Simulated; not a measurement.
# Pd2Si2Th, PBEsol: a self-consistent calculation at fixed positions

Program: an electronic-structure code (development build), plane waves with its own PAW datasets. The cell is strained, with displaced atoms. It was generated, and needn't be a real material.

## Input

Lengths are in Å, energies in eV and positions fractional. Keys for the starting density, mixing and convergence are left out.

```yaml
crystal:
  lattice:
    - [-0.065813, 4.230173, 0.052698]
    - [4.219373, -0.065813, -0.081161]
    - [2.172925, 2.019752, -5.046283]
  atoms:
    - { symbol: Pd, position: [0.738784, 0.27331, 0.482639] }
    - { symbol: Pd, position: [0.239194, 0.723036, 0.516516] }
    - { symbol: Si, position: [0.363137, 0.403182, 0.26516] }
    - { symbol: Si, position: [0.619039, 0.6384, 0.756485] }
    - { symbol: Th, position: [0.98692, 0.012159, 0.999852] }
kpoints:
  mp_grid: { grid: [5, 5, 4], shift: [0.0, 0.0, 0.5] }
magnetization:
  spin_polarized: false
scf:
  occupations: { method: fermi_dirac, width: 0.0295 }
  lower_state_search: "off"
hamiltonian:
  pseudopotentials: { kind: paw }
  xc: pbesol
basis:
  ecutwfc: 420
```

## Result

- Free energy: -28116.9939 eV per cell, -5623.3988 eV per atom (its zero depends on the PAW datasets)
- Energy extrapolated to zero smearing: -28116.9896 eV per cell
- Valence electrons: 56
- k-points at the start of the run: 50
- Spin: not polarised

Electrons near each atom are the smooth valence density's integral over a sphere (radii in Å: Pd 1.40, Si 1.40, Th 1.40). The spheres may overlap, only waves up to 11 Å⁻¹ are summed, and the values aren't ionic charges.

| Atom | Electrons |
|---|---|
| Pd 1 | 17.62 |
| Pd 2 | 17.63 |
| Si 3 | 3.78 |
| Si 4 | 3.60 |
| Th 5 | 8.49 |

Long-wave Fourier components of the smooth valence density, as its integral over the cell times exp(-iG·r), in electrons:

| h k l | d, Å | Re | Im |
|---|---|---|---|
| 0 0 1 | 5.028 | -22.7 | -0.07 |
| 0 1 1 | 3.941 | 4.89 | 0.08 |
| 1 0 0 | 3.931 | 3.20 | 0.35 |
| 1 0 1 | 3.864 | 6.10 | 0.73 |
| 0 1 0 | 3.837 | -1.32 | -0.12 |
| 1 -1 0 | 3.032 | -17.2 | -0.30 |
| 1 1 1 | 2.941 | -17.3 | -2.21 |
| 0 1 2 | 2.673 | 5.13 | -0.49 |
| 1 0 -1 | 2.658 | 1.64 | 0.22 |
| 1 -1 -1 | 2.649 | 23.4 | 1.53 |
| 1 0 2 | 2.596 | -0.81 | -0.19 |
| 0 1 -1 | 2.577 | 8.72 | -0.21 |
| 1 1 2 | 2.549 | 22.3 | 1.79 |
| 1 -1 1 | 2.547 | 21.8 | 1.56 |

This state isn't known to be the ground state.
